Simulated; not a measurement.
# Pr2Pd2K2O6, PBE: a self-consistent calculation at fixed positions

Program: an electronic-structure code (development build), plane waves with its own PAW datasets. The cell is strained, with displaced atoms. It was generated, and needn't be a real material.

## Input

Lengths are in Å, energies in eV and positions fractional. Keys for the starting density, mixing and convergence are left out.

```yaml
crystal:
  lattice:
    - [-0.020095, 4.023009, 0.003882]
    - [6.702133, -2.045173, 0.047617]
    - [1.895939, -0.0168, -7.241633]
  atoms:
    - { symbol: Pr, position: [0.715856, 0.324676, 0.917497] }
    - { symbol: Pr, position: [0.369089, 0.686156, 0.073444] }
    - { symbol: Pd, position: [0.969154, 0.01164, 0.227829] }
    - { symbol: Pd, position: [0.987001, 0.9975, 0.784183] }
    - { symbol: K, position: [0.367721, 0.71236, 0.565857] }
    - { symbol: K, position: [0.629405, 0.289749, 0.438381] }
    - { symbol: O, position: [0.793749, 0.662627, 0.858774] }
    - { symbol: O, position: [0.155486, 0.314917, 0.129907] }
    - { symbol: O, position: [0.487659, 0.986255, 0.813821] }
    - { symbol: O, position: [0.513299, 0.00677, 0.193986] }
    - { symbol: O, position: [0.140946, 0.297107, 0.712838] }
    - { symbol: O, position: [0.804089, 0.710219, 0.27845] }
kpoints:
  mp_grid: { grid: [5, 3, 3], shift: [0.5, 0.5, 0.0] }
magnetization:
  spin_polarized: false
scf:
  occupations: { method: fermi_dirac }
  lower_state_search: "off"
hamiltonian:
  pseudopotentials: { kind: paw }
  xc: pbe
basis:
  ecutwfc: 420
```

## Result

- Free energy: -34301.2355 eV per cell, -2858.4363 eV per atom (its zero depends on the PAW datasets)
- Energy extrapolated to zero smearing: -34300.7869 eV per cell
- Valence electrons: 116
- k-points at the start of the run: 23
- Spin: not polarised

Electrons near each atom are the smooth valence density's integral over a sphere (radii in Å: Pr 1.40, Pd 1.40, K 1.40, O 0.95). The spheres may overlap, only waves up to 11 Å⁻¹ are summed, and the values aren't ionic charges.

| Atom | Electrons |
|---|---|
| Pr 1 | 10.47 |
| Pr 2 | 10.44 |
| Pd 3 | 17.87 |
| Pd 4 | 17.64 |
| K 5 | 7.87 |
| K 6 | 7.86 |
| O 7 | 5.64 |
| O 8 | 5.66 |
| O 9 | 5.67 |
| O 10 | 5.70 |
| O 11 | 5.63 |
| O 12 | 5.64 |

Long-wave Fourier components of the smooth valence density, as its integral over the cell times exp(-iG·r), in electrons:

| h k l | d, Å | Re | Im |
|---|---|---|---|
| 0 0 1 | 7.255 | 20.0 | 0.65 |
| 0 1 0 | 6.486 | 23.0 | -0.65 |
| 0 1 1 | 5.564 | 6.71 | -1.35 |
| 0 1 -1 | 4.335 | -0.22 | 1.74 |
| 1 -1 0 | 3.852 | 14.3 | 8.74 |
| 1 0 0 | 3.832 | 10.9 | 7.05 |
| 0 0 2 | 3.628 | -26.1 | 1.88 |
| 0 1 2 | 3.562 | -28.2 | 1.55 |
| 1 -1 -1 | 3.513 | -0.87 | 4.67 |
| 1 0 1 | 3.492 | 5.97 | 4.00 |
| 1 -1 1 | 3.301 | 4.83 | 0.88 |
| 1 0 -1 | 3.294 | 2.60 | 0.27 |
| 0 2 1 | 3.276 | 2.67 | 0.53 |
| 0 2 0 | 3.243 | 2.71 | -0.70 |

This state isn't known to be the ground state.
